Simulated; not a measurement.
# Al2Si2Na2, a composed functional: a self-consistent calculation at fixed positions

Program: an electronic-structure code (development build), plane waves with its own PAW datasets. The cell is strained, with displaced atoms. It was generated, and needn't be a real material.

## Input

Lengths are in Å, energies in eV and positions fractional. Keys for the starting density, mixing and convergence are left out.

```yaml
crystal:
  lattice:
    - [4.143406, -0.022258, -0.182877]
    - [-0.022258, 4.010481, -0.143722]
    - [-0.326348, -0.256476, 7.320575]
  atoms:
    - { symbol: Al, position: [0.851024, 0.280316, 0.98011] }
    - { symbol: Al, position: [0.282335, 0.76237, 0.975749] }
    - { symbol: Si, position: [0.231114, 0.226807, 0.250537] }
    - { symbol: Si, position: [0.768508, 0.74976, 0.800953] }
    - { symbol: Na, position: [0.29618, 0.21393, 0.594007] }
    - { symbol: Na, position: [0.716927, 0.720751, 0.392736] }
kpoints:
  mp_grid: { grid: [4, 5, 3], shift: [0.0, 0.0, 0.5] }
magnetization:
  spin_polarized: false
scf:
  occupations: { method: methfessel_paxton, width: 0.0105 }
  lower_state_search: "off"
hamiltonian:
  pseudopotentials: { kind: paw }
  xc:
    exchange: { pbe: { weight: 1.0, kappa: 0.64, mu: 0.1155 } }
    correlation: pbesol
basis:
  ecutwfc: 420
```

## Result

- Free energy: -5232.2432 eV per cell, -872.0405 eV per atom (its zero depends on the PAW datasets)
- Energy extrapolated to zero smearing: -5232.2432 eV per cell
- Valence electrons: 32
- k-points at the start of the run: 31
- Spin: not polarised

Electrons near each atom are the smooth valence density's integral over a sphere (radii in Å: Al 1.40, Si 1.40, Na 1.40). The spheres may overlap, only waves up to 11 Å⁻¹ are summed, and the values aren't ionic charges.

| Atom | Electrons |
|---|---|
| Al 1 | 2.29 |
| Al 2 | 2.20 |
| Si 3 | 3.18 |
| Si 4 | 3.53 |
| Na 5 | 8.39 |
| Na 6 | 8.34 |

Long-wave Fourier components of the smooth valence density, as the integral over the cell of the density times exp(-iG·r), in electrons:

| h k l | d, Å | Re | Im |
|---|---|---|---|
| 0 0 1 | 7.285 | -7.90 | -0.14 |
| 1 0 0 | 4.131 | -2.65 | -0.03 |
| 0 1 0 | 4.003 | 0.45 | 0.14 |
| 1 0 -1 | 3.739 | -1.34 | 0.82 |
| 0 0 2 | 3.643 | 2.94 | 1.95 |
| 0 1 -1 | 3.619 | -5.22 | -0.57 |
| 1 0 1 | 3.463 | 8.28 | 0.38 |
| 0 1 1 | 3.407 | 4.73 | 2.23 |
| 1 -1 0 | 2.897 | 13.5 | -3.00 |
| 1 0 -2 | 2.862 | 11.5 | -1.37 |
| 1 1 0 | 2.852 | -13.7 | -2.59 |
| 0 1 -2 | 2.795 | 12.7 | 1.68 |
| 1 1 -1 | 2.764 | 12.2 | 1.11 |
| 1 -1 -1 | 2.702 | -11.7 | 3.57 |

This state isn't known to be the ground state.
